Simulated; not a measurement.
# Na2MgC2O6, r2SCAN: a self-consistent calculation at fixed positions

Program: an electronic-structure code (development build), plane waves with its own PAW datasets. The cell is strained, with displaced atoms. It was generated, and needn't be a real material.

## Input

Lengths are in Å, energies in eV and positions fractional. Keys for the starting density, mixing and convergence are left out.

```yaml
crystal:
  lattice:
    - [2.592828, 4.448592, -0.010854]
    - [-2.394295, 4.333969, -0.080906]
    - [0.011353, -2.98615, 5.89749]
  atoms:
    - { symbol: Na, position: [0.204718, 0.188193, 0.604327] }
    - { symbol: Na, position: [0.802515, 0.791945, 0.391118] }
    - { symbol: Mg, position: [0.005236, 0.008706, 0.004196] }
    - { symbol: C, position: [0.584736, 0.595356, 0.770083] }
    - { symbol: C, position: [0.398564, 0.409347, 0.22176] }
    - { symbol: O, position: [0.803153, 0.30138, 0.766745] }
    - { symbol: O, position: [0.666682, 0.808445, 0.761718] }
    - { symbol: O, position: [0.301986, 0.665134, 0.770827] }
    - { symbol: O, position: [0.214476, 0.694951, 0.238726] }
    - { symbol: O, position: [0.323953, 0.201181, 0.231216] }
    - { symbol: O, position: [0.706742, 0.320247, 0.236921] }
kpoints:
  mp_grid: { grid: [4, 5, 3], shift: [0.5, 0.5, 0.0] }
magnetization:
  spin_polarized: false
scf:
  occupations: { method: fermi_dirac }
  lower_state_search: "off"
hamiltonian:
  pseudopotentials: { kind: paw }
  xc: r2scan
basis:
  ecutwfc: 500
```

## Result

- Free energy: -8824.4423 eV per cell, -802.2220 eV per atom (its zero depends on the PAW datasets)
- Energy extrapolated to zero smearing: -8824.4423 eV per cell
- Valence electrons: 72
- k-points at the start of the run: 30
- Spin: not polarised

Electrons near each atom are the smooth valence density's integral over a sphere (radii in Å: Na 1.40, Mg 1.40, C 1.06, O 0.95). The spheres may overlap, only waves up to 11 Å⁻¹ are summed, and the values aren't ionic charges.

| Atom | Electrons |
|---|---|
| Na 1 | 8.30 |
| Na 2 | 8.27 |
| Mg 3 | 9.16 |
| C 4 | 5.54 |
| C 5 | 5.83 |
| O 6 | 5.97 |
| O 7 | 5.90 |
| O 8 | 5.95 |
| O 9 | 6.09 |
| O 10 | 5.98 |
| O 11 | 5.87 |

Long-wave Fourier components of the smooth valence density, as the integral over the cell of the density times exp(-iG·r), in electrons:

| h k l | d, Å | Re | Im |
|---|---|---|---|
| 0 0 1 | 5.864 | 0.39 | -0.40 |
| 1 0 0 | 4.301 | 2.83 | -0.75 |
| 1 1 -1 | 4.278 | 2.57 | -0.07 |
| 0 1 0 | 4.098 | 3.48 | -0.50 |
| 1 0 -1 | 3.928 | 6.30 | 0.15 |
| 1 1 0 | 3.893 | 6.26 | -1.28 |
| 0 1 -1 | 3.878 | 6.13 | -1.13 |
| 1 0 1 | 3.140 | 0.59 | -0.94 |
| 1 1 -2 | 3.140 | 1.65 | -1.07 |
| 0 1 1 | 3.005 | 0.62 | -0.42 |
| 0 0 2 | 2.932 | -20.0 | -0.15 |
| 0 1 -2 | 2.757 | 28.6 | 0.89 |
| 1 0 -2 | 2.734 | 28.1 | -0.53 |
| 1 1 1 | 2.717 | 28.1 | -0.20 |

This state isn't known to be the ground state.
